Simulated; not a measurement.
# As4H12, PBE: a self-consistent calculation at fixed positions

Program: an electronic-structure code (development build), plane waves with its own PAW datasets. The cell is a known structure type with other elements put in, at an estimated volume. It was generated, and needn't be a real material.

## Input

Lengths are in Å, energies in eV and positions fractional. Keys for the starting density, mixing and convergence are left out.

```yaml
crystal:
  lattice:
    - [6.515234, 0.0, 0.0]
    - [0.0, 6.515234, 0.0]
    - [0.0, 0.0, 6.515234]
  atoms:
    - { symbol: As, position: [0.25, 0.25, 0.25] }
    - { symbol: As, position: [0.25, 0.75, 0.75] }
    - { symbol: As, position: [0.75, 0.75, 0.25] }
    - { symbol: As, position: [0.75, 0.25, 0.75] }
    - { symbol: H, position: [0.184, 0.5, 0.0] }
    - { symbol: H, position: [0.0, 0.684, 0.5] }
    - { symbol: H, position: [0.816, 0.5, 0.0] }
    - { symbol: H, position: [0.0, 0.316, 0.5] }
    - { symbol: H, position: [0.0, 0.184, 0.5] }
    - { symbol: H, position: [0.5, 0.0, 0.684] }
    - { symbol: H, position: [0.0, 0.816, 0.5] }
    - { symbol: H, position: [0.5, 0.0, 0.316] }
    - { symbol: H, position: [0.316, 0.5, 0.0] }
    - { symbol: H, position: [0.5, 0.0, 0.184] }
    - { symbol: H, position: [0.684, 0.5, 0.0] }
    - { symbol: H, position: [0.5, 0.0, 0.816] }
kpoints:
  mp_grid: { grid: [3, 3, 3], shift: [0.0, 0.0, 0.0] }
magnetization:
  spin_polarized: false
scf:
  occupations: { method: gaussian, width: 0.0144 }
  lower_state_search: "off"
hamiltonian:
  pseudopotentials: { kind: paw }
  xc: pbe
basis:
  ecutwfc: 420
```

## Result

- Free energy: -19600.5067 eV per cell, -1225.0317 eV per atom (its zero depends on the PAW datasets)
- Energy extrapolated to zero smearing: -19600.5059 eV per cell
- Valence electrons: 72
- k-points at the start of the run: 4
- Spin: not polarised

Electrons near each atom are the smooth valence density's integral over a sphere (radii in Å: As 1.40, H 0.66). The spheres may overlap, only waves up to 11 Å⁻¹ are summed, and the values aren't ionic charges.

| Atom | Electrons |
|---|---|
| As 1 | 13.50 |
| As 2 | 13.50 |
| As 3 | 13.50 |
| As 4 | 13.50 |
| H 5 | 0.67 |
| H 6 | 0.67 |
| H 7 | 0.67 |
| H 8 | 0.67 |
| H 9 | 0.67 |
| H 10 | 0.67 |
| H 11 | 0.67 |
| H 12 | 0.67 |
| H 13 | 0.67 |
| H 14 | 0.67 |
| H 15 | 0.67 |
| H 16 | 0.67 |

Long-wave Fourier components of the smooth valence density, as its integral over the cell times exp(-iG·r), in electrons:

| h k l | d, Å | Re | Im |
|---|---|---|---|
| 0 1 1 | 4.607 | -2.95 | 0.00 |
| 0 1 -1 | 4.607 | -2.95 | 0.00 |
| 1 0 1 | 4.607 | -2.95 | 0.00 |
| 1 0 -1 | 4.607 | -2.95 | 0.00 |
| 1 1 0 | 4.607 | -2.95 | 0.00 |
| 1 -1 0 | 4.607 | -2.95 | 0.00 |
| 1 1 1 | 3.762 | 0.00 | 45.2 |
| 1 1 -1 | 3.762 | 0.00 | -45.2 |
| 1 -1 1 | 3.762 | 0.00 | -45.2 |
| 1 -1 -1 | 3.762 | 0.00 | 45.2 |
| 0 0 2 | 3.258 | -38.6 | 0.00 |
| 0 2 0 | 3.258 | -38.6 | 0.00 |
| 2 0 0 | 3.258 | -38.6 | 0.00 |
| 0 1 2 | 2.914 | -4.22 | 0.00 |

This state isn't known to be the ground state.
